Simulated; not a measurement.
# Ni2Na2H6B, a composed functional: a self-consistent calculation at fixed positions

Program: an electronic-structure code (development build), plane waves with its own PAW datasets. The cell is a crystal's, with a point defect. It was generated, and needn't be a real material.

## Input

Lengths are in Å, energies in eV and positions fractional. Keys for the starting density, mixing and convergence are left out.

```yaml
crystal:
  lattice:
    - [3.547313, 0.006488, -3.527426]
    - [-0.010926, 3.539784, -0.017415]
    - [3.556398, -0.028341, 3.53651]
  atoms:
    - { symbol: Ni, position: [0.002611, 0.998368, 0.000906] }
    - { symbol: Ni, position: [0.499765, 0.000969, 0.499694] }
    - { symbol: Na, position: [0.000701, 0.50196, 0.496779] }
    - { symbol: Na, position: [0.497783, 0.498744, 0.001457] }
    - { symbol: H, position: [0.252424, 9.0e-05, 0.250778] }
    - { symbol: H, position: [0.751127, 0.999716, 0.747454] }
    - { symbol: H, position: [0.000985, 0.504328, 0.997851] }
    - { symbol: H, position: [0.500152, 0.495521, 0.502019] }
    - { symbol: H, position: [0.24892, 0.999369, 0.749433] }
    - { symbol: H, position: [0.74785, 0.999088, 0.247288] }
    - { symbol: B, position: [0.233754, 0.212109, 0.249397] }
kpoints:
  mp_grid: { grid: [4, 5, 4], shift: [0.5, 0.5, 0.0] }
magnetization:
  spin_polarized: false
scf:
  occupations: { method: fermi_dirac }
  lower_state_search: "off"
hamiltonian:
  pseudopotentials: { kind: paw }
  xc: { exchange: { b88: 0.7, slater: 0.3 }, correlation: pbe }
basis:
  ecutwfc: 420
```

## Result

- Free energy: -14828.1006 eV per cell, -1348.0091 eV per atom (its zero depends on the PAW datasets)
- Energy extrapolated to zero smearing: -14828.0666 eV per cell
- Valence electrons: 63
- k-points at the start of the run: 40
- Spin: not polarised

Electrons near each atom are the smooth valence density's integral over a sphere (radii in Å: Ni 1.38, Na 1.40, H 0.66, B 1.15). The spheres may overlap, only waves up to 11 Å⁻¹ are summed, and the values aren't ionic charges.

| Atom | Electrons |
|---|---|
| Ni 1 | 18.11 |
| Ni 2 | 18.00 |
| Na 3 | 8.66 |
| Na 4 | 8.58 |
| H 5 | 1.28 |
| H 6 | 0.64 |
| H 7 | 0.61 |
| H 8 | 0.62 |
| H 9 | 0.64 |
| H 10 | 0.64 |
| B 11 | 3.66 |

Long-wave Fourier components of the smooth valence density, as its integral over the cell times exp(-iG·r), in electrons:

| h k l | d, Å | Re | Im |
|---|---|---|---|
| 0 0 1 | 5.015 | 0.00 | -2.63 |
| 1 0 0 | 5.003 | 0.22 | -2.73 |
| 1 0 1 | 3.552 | 14.7 | -0.59 |
| 0 1 0 | 3.540 | 17.0 | -1.64 |
| 1 0 -1 | 3.532 | 18.3 | 0.00 |
| 0 1 -1 | 2.907 | 1.34 | 0.40 |
| 1 1 0 | 2.893 | -1.30 | -0.22 |
| 1 -1 0 | 2.886 | 1.34 | -0.73 |
| 0 1 1 | 2.877 | -1.31 | -0.17 |
| 1 -1 1 | 2.515 | 35.6 | -1.09 |
| 1 1 -1 | 2.513 | 36.2 | -1.19 |
| 0 0 2 | 2.508 | 34.5 | -0.02 |
| 2 0 0 | 2.501 | 34.4 | -0.48 |
| 1 1 1 | 2.499 | 35.2 | 0.85 |

This state isn't known to be the ground state.
